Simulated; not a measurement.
# VO3Ba, r2SCAN: a self-consistent calculation at fixed positions

Program: an electronic-structure code (development build), plane waves with its own PAW datasets. The cell is a known structure type with other elements put in, at an estimated volume. It was generated, and needn't be a real material.

## Input

Lengths are in Å, energies in eV and positions fractional. Keys for the starting density, mixing and convergence are left out.

```yaml
crystal:
  lattice:
    - [3.96318583, 0.0, 0.0]
    - [0.0, 3.96318583, 0.0]
    - [0.0, 0.0, 3.96318583]
  atoms:
    - { symbol: V, position: [0.0, 0.0, 0.0], spin: 1.0 }
    - { symbol: O, position: [0.5, 0.0, 0.0] }
    - { symbol: O, position: [0.0, 0.5, 0.0] }
    - { symbol: O, position: [0.0, 0.0, 0.5] }
    - { symbol: Ba, position: [0.5, 0.5, 0.5] }
kpoints:
  mp_grid: { grid: [5, 5, 5], shift: [0.5, 0.5, 0.5] }
magnetization:
  spin_polarized: true
scf:
  occupations: { method: fermi_dirac }
hamiltonian:
  pseudopotentials: { kind: paw }
  xc: r2scan
basis:
  ecutwfc: 500
```

## Result

- Free energy: -10594.2499 eV per cell, -2118.8500 eV per atom (its zero depends on the PAW datasets)
- Energy extrapolated to zero smearing: -10594.2114 eV per cell
- Valence electrons: 41
- k-points at the start of the run: 10
- Spin: collinear
- Total spin moment of the cell: about 1.0 μB

Electrons near each atom are the smooth valence density's integral over a sphere (radii in Å: V 1.40, O 0.95, Ba 1.40). The spheres may overlap, only waves up to 11 Å⁻¹ are summed, and the values aren't ionic charges. The spin moments are the program's own, from other spheres that don't overlap.

| Atom | Electrons | Spin moment, μB |
|---|---|---|
| V 1 | 12.91 | 0.89 |
| O 2 | 5.73 | -0.04 |
| O 3 | 5.73 | -0.04 |
| O 4 | 5.73 | -0.04 |
| Ba 5 | 7.45 | 0.00 |

Long-wave Fourier components of the smooth valence density, as its integral over the cell times exp(-iG·r), in electrons:

| h k l | d, Å | Re | Im |
|---|---|---|---|
| 0 0 1 | 3.963 | 9.56 | 0.00 |
| 0 1 0 | 3.963 | 9.56 | 0.00 |
| 1 0 0 | 3.963 | 9.56 | 0.00 |
| 0 1 1 | 2.802 | 6.42 | 0.00 |
| 0 1 -1 | 2.802 | 6.42 | 0.00 |
| 1 0 1 | 2.802 | 6.42 | 0.00 |
| 1 0 -1 | 2.802 | 6.42 | 0.00 |
| 1 1 0 | 2.802 | 6.42 | 0.00 |
| 1 -1 0 | 2.802 | 6.42 | 0.00 |
| 1 1 1 | 2.288 | -6.00 | 0.00 |
| 1 1 -1 | 2.288 | -6.00 | 0.00 |
| 1 -1 1 | 2.288 | -6.00 | 0.00 |
| 1 -1 -1 | 2.288 | -6.00 | 0.00 |
| 0 0 2 | 1.982 | 15.4 | 0.00 |

This state isn't known to be the ground state.
